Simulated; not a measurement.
# K2Zn2Bi2, r2SCAN: a self-consistent calculation at fixed positions

Program: an electronic-structure code (development build), plane waves with its own PAW datasets. The cell is a known structure type with other elements put in, at an estimated volume. It was generated, and needn't be a real material.

## Input

Lengths are in Å, energies in eV and positions fractional. Keys for the starting density, mixing and convergence are left out.

```yaml
crystal:
  lattice:
    - [4.651454, 0.0, 0.0]
    - [-2.325727, 4.028282, 0.0]
    - [0.0, 0.0, 10.757769]
  atoms:
    - { symbol: K, position: [0.0, 0.0, 0.0] }
    - { symbol: K, position: [0.0, 0.0, 0.5] }
    - { symbol: Zn, position: [0.3333, 0.6667, 0.75] }
    - { symbol: Zn, position: [0.6666, 0.3333, 0.25] }
    - { symbol: Bi, position: [0.3333, 0.6667, 0.25] }
    - { symbol: Bi, position: [0.6666, 0.3333, 0.75] }
kpoints:
  mp_grid: { grid: [5, 5, 2], shift: [0.0, 0.0, 0.5] }
magnetization:
  spin_polarized: false
scf:
  occupations: { method: gaussian, width: 0.2901 }
  lower_state_search: "off"
hamiltonian:
  pseudopotentials: { kind: paw }
  xc: r2scan
basis:
  ecutwfc: 500
```

## Result

- Free energy: -34560.6369 eV per cell, -5760.1061 eV per atom (its zero depends on the PAW datasets)
- Energy extrapolated to zero smearing: -34560.6194 eV per cell
- Valence electrons: 72
- k-points at the start of the run: 9
- Spin: not polarised

Electrons near each atom are the smooth valence density's integral over a sphere (radii in Å: K 1.40, Zn 1.40, Bi 1.40). The spheres may overlap, only waves up to 11 Å⁻¹ are summed, and the values aren't ionic charges.

| Atom | Electrons |
|---|---|
| K 1 | 7.83 |
| K 2 | 7.83 |
| Zn 3 | 11.18 |
| Zn 4 | 11.18 |
| Bi 5 | 13.02 |
| Bi 6 | 13.02 |

Long-wave Fourier components of the smooth valence density, as the integral over the cell of the density times exp(-iG·r), in electrons:

| h k l | d, Å | Re | Im |
|---|---|---|---|
| 0 0 2 | 5.379 | -31.0 | 0.00 |
| 0 1 0 | 4.028 | -7.54 | 0.00 |
| 1 0 0 | 4.028 | -7.56 | -0.01 |
| 1 -1 0 | 4.028 | -7.56 | -0.01 |
| 0 1 1 | 3.772 | 0.81 | 0.00 |
| 0 1 -1 | 3.772 | -0.81 | 0.00 |
| 1 0 1 | 3.772 | -0.81 | 0.00 |
| 1 0 -1 | 3.772 | 0.81 | 0.00 |
| 1 -1 1 | 3.772 | 0.81 | 0.00 |
| 1 -1 -1 | 3.772 | -0.81 | 0.00 |
| 0 1 2 | 3.224 | 28.0 | 0.00 |
| 0 1 -2 | 3.224 | 28.0 | 0.00 |
| 1 0 2 | 3.224 | 28.0 | 0.01 |
| 1 0 -2 | 3.224 | 28.0 | 0.01 |

This state isn't known to be the ground state.
